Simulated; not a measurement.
# Cr4Br4O2, r2SCAN: a self-consistent calculation at fixed positions

Program: an electronic-structure code (development build), plane waves with its own PAW datasets. The cell is a known structure type with other elements put in, at an estimated volume. It was generated, and needn't be a real material.

## Input

Lengths are in Å, energies in eV and positions fractional. Keys for the starting density, mixing and convergence are left out.

```yaml
crystal:
  lattice:
    - [-3.90859941, 5.02208245, 0.0]
    - [3.90859941, 0.0, 5.07603511]
    - [3.90859941, 5.02208245, 0.0]
  atoms:
    - { symbol: Cr, position: [0.5, 0.0, 0.5] }
    - { symbol: Cr, position: [0.5, 0.0, 0.0] }
    - { symbol: Cr, position: [0.0, 0.5, 0.5] }
    - { symbol: Cr, position: [0.5, 0.5, 0.5] }
    - { symbol: Br, position: [0.32431, 0.64862, 0.92569] }
    - { symbol: Br, position: [0.92569, 0.85138, 0.32431] }
    - { symbol: Br, position: [0.67569, 0.35138, 0.07431] }
    - { symbol: Br, position: [0.07431, 0.14862, 0.67569] }
    - { symbol: O, position: [0.625, 0.25, 0.625] }
    - { symbol: O, position: [0.375, 0.75, 0.375] }
kpoints:
  mp_grid: { grid: [4, 4, 4], shift: [0.0, 0.5, 0.0] }
magnetization:
  spin_polarized: false
scf:
  occupations: { method: fermi_dirac }
  lower_state_search: "off"
hamiltonian:
  pseudopotentials: { kind: paw }
  xc: r2scan
basis:
  ecutwfc: 500
```

## Result

- Free energy: -25834.8939 eV per cell, -2583.4894 eV per atom (its zero depends on the PAW datasets)
- Energy extrapolated to zero smearing: -25834.5625 eV per cell
- Valence electrons: 96
- k-points at the start of the run: 15
- Spin: not polarised

Electrons near each atom are the smooth valence density's integral over a sphere (radii in Å: Cr 1.40, Br 1.40, O 0.95). The spheres may overlap, only waves up to 11 Å⁻¹ are summed, and the values aren't ionic charges.

| Atom | Electrons |
|---|---|
| Cr 1 | 13.38 |
| Cr 2 | 13.38 |
| Cr 3 | 13.38 |
| Cr 4 | 13.38 |
| Br 5 | 6.23 |
| Br 6 | 6.23 |
| Br 7 | 6.23 |
| Br 8 | 6.23 |
| O 9 | 5.73 |
| O 10 | 5.73 |

Long-wave Fourier components of the smooth valence density, as its integral over the cell times exp(-iG·r), in electrons:

| h k l | d, Å | Re | Im |
|---|---|---|---|
| 1 0 0 | 5.272 | -27.0 | 0.00 |
| 1 -1 0 | 5.272 | -27.0 | 0.00 |
| 0 0 1 | 5.272 | -27.0 | 0.00 |
| 0 1 1 | 5.272 | 27.0 | 0.00 |
| 1 1 1 | 3.570 | 2.35 | 0.00 |
| 1 -1 1 | 3.570 | -2.35 | 0.00 |
| 1 0 -1 | 3.097 | -0.67 | 0.00 |
| 1 -2 -1 | 3.097 | 0.67 | 0.00 |
| 2 -1 0 | 3.084 | 21.3 | 0.00 |
| 0 1 2 | 3.084 | -21.3 | 0.00 |
| 0 1 -1 | 2.967 | 5.95 | 0.00 |
| 0 2 1 | 2.967 | -5.95 | 0.00 |
| 1 1 0 | 2.967 | -5.95 | 0.00 |
| 1 -2 0 | 2.967 | -5.95 | 0.00 |

This state isn't known to be the ground state.
